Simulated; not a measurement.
# Sb2Na6, a composed functional: a self-consistent calculation at fixed positions

Program: an electronic-structure code (development build), plane waves with its own PAW datasets. The cell is a known structure type with other elements put in, at an estimated volume, with no exact symmetry. It was generated, and needn't be a real material.

## Input

Lengths are in Å, energies in eV and positions fractional. Keys for the starting density, mixing and convergence are left out.

```yaml
crystal:
  lattice:
    - [5.22948111, 0.06395367, 0.12177636]
    - [-2.55935515, 4.47917062, -0.02562528]
    - [0.21511352, 0.07192825, 9.19840982]
  atoms:
    - { symbol: Sb, position: [0.342009, 0.667086, 0.24822] }
    - { symbol: Sb, position: [0.672391, 0.318074, 0.748131] }
    - { symbol: Na, position: [0.992271, 0.000897, 0.253855] }
    - { symbol: Na, position: [0.004315, 0.001834, 0.748874] }
    - { symbol: Na, position: [0.346513, 0.675765, 0.579012] }
    - { symbol: Na, position: [0.676389, 0.332749, 0.085941] }
    - { symbol: Na, position: [0.349515, 0.67677, 0.910362] }
    - { symbol: Na, position: [0.674313, 0.347536, 0.418511] }
kpoints:
  mp_grid: { grid: [4, 4, 2], shift: [0.0, 0.0, 0.0] }
magnetization:
  spin_polarized: false
scf:
  occupations: { method: fermi_dirac }
  lower_state_search: "off"
hamiltonian:
  pseudopotentials: { kind: paw }
  xc: { exchange: { pbe: 0.36, slater: 0.64 }, correlation: vwn5 }
basis:
  ecutwfc: 420
```

## Result

- Free energy: -21693.4168 eV per cell, -2711.6771 eV per atom (its zero depends on the PAW datasets)
- Energy extrapolated to zero smearing: -21693.4137 eV per cell
- Valence electrons: 84
- k-points at the start of the run: 20
- Spin: not polarised

Electrons near each atom are the smooth valence density's integral over a sphere (radii in Å: Sb 1.40, Na 1.40). The spheres may overlap, only waves up to 11 Å⁻¹ are summed, and the values aren't ionic charges.

| Atom | Electrons |
|---|---|
| Sb 1 | 13.22 |
| Sb 2 | 13.23 |
| Na 3 | 8.35 |
| Na 4 | 8.35 |
| Na 5 | 8.29 |
| Na 6 | 8.28 |
| Na 7 | 8.29 |
| Na 8 | 8.29 |

Long-wave Fourier components of the smooth valence density, as its integral over the cell times exp(-iG·r), in electrons:

| h k l | d, Å | Re | Im |
|---|---|---|---|
| 0 0 1 | 9.190 | -0.69 | 0.05 |
| 0 0 2 | 4.595 | -24.1 | 0.00 |
| 1 0 0 | 4.568 | -12.6 | 1.86 |
| 0 1 0 | 4.510 | -10.6 | 0.14 |
| 1 -1 0 | 4.474 | -12.3 | 1.79 |
| 1 0 1 | 4.171 | -6.22 | -0.09 |
| 1 -1 1 | 4.075 | 5.82 | -1.00 |
| 0 1 1 | 4.072 | 7.41 | 1.36 |
| 0 1 -1 | 4.025 | -6.37 | -1.76 |
| 1 0 -1 | 4.015 | 5.75 | 0.08 |
| 1 -1 -1 | 3.973 | -6.68 | 1.88 |
| 1 0 2 | 3.320 | -10.5 | 0.13 |
| 1 -1 2 | 3.259 | -10.6 | -0.18 |
| 0 1 2 | 3.243 | -12.7 | 0.68 |

This state isn't known to be the ground state.
